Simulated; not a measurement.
# S, a composed functional: a self-consistent calculation at fixed positions

Program: an electronic-structure code (development build), plane waves with its own PAW datasets. The system is an isolated atom, molecule or cluster in a periodic box.

## Input

Lengths are in Å, energies in eV and positions fractional. Keys for the starting density, mixing and convergence are left out.

```yaml
crystal:
  lattice:
    - [11.685006, 0.0, 0.0]
    - [0.0, 11.690051, 0.0]
    - [0.0, 0.0, 8.645655]
  atoms:
    - { symbol: S, position: [0.156177, 0.326803, 0.738736] }
kpoints:
  mp_grid: { grid: [1, 1, 1], shift: [0.0, 0.0, 0.0] }
magnetization:
  spin_polarized: false
scf:
  occupations: { method: fermi_dirac }
  lower_state_search: "off"
hamiltonian:
  pseudopotentials: { kind: paw }
  xc: { exchange: rpbe, correlation: pbe }
basis:
  ecutwfc: 420
```

## Result

- Free energy: -902.1215 eV per cell, -902.1215 eV per atom (its zero depends on the PAW datasets)
- Energy extrapolated to zero smearing: -901.9305 eV per cell
- Valence electrons: 6
- k-points at the start of the run: 1
- Spin: not polarised

Electrons near each atom are the smooth valence density's integral over a sphere (radii in Å: S 1.32). The spheres may overlap, only waves up to 11 Å⁻¹ are summed, and the values aren't ionic charges.

| Atom | Electrons |
|---|---|
| S 1 | 4.70 |

Long-wave Fourier components of the smooth valence density, as its integral over the cell times exp(-iG·r), in electrons:

| h k l | d, Å | Re | Im |
|---|---|---|---|
| 0 1 0 | 11.690 | -2.62 | -5.00 |
| 1 0 0 | 11.685 | 3.14 | -4.69 |
| 0 0 1 | 8.646 | -0.38 | 5.35 |
| 1 1 0 | 8.264 | -5.28 | -0.57 |
| 1 -1 0 | 8.264 | 2.54 | 4.67 |
| 0 1 1 | 6.951 | 4.63 | -2.02 |
| 0 1 -1 | 6.951 | -4.30 | 2.66 |
| 1 0 1 | 6.950 | 3.99 | 3.10 |
| 1 0 -1 | 6.950 | -4.39 | -2.51 |
| 1 1 1 | 5.974 | 0.84 | -4.69 |
| 1 1 -1 | 5.974 | -0.17 | 4.76 |
| 1 -1 1 | 5.974 | -4.33 | 1.98 |
| 1 -1 -1 | 5.974 | 4.01 | -2.57 |
| 0 2 0 | 5.845 | -2.68 | 3.88 |

This state isn't known to be the ground state.
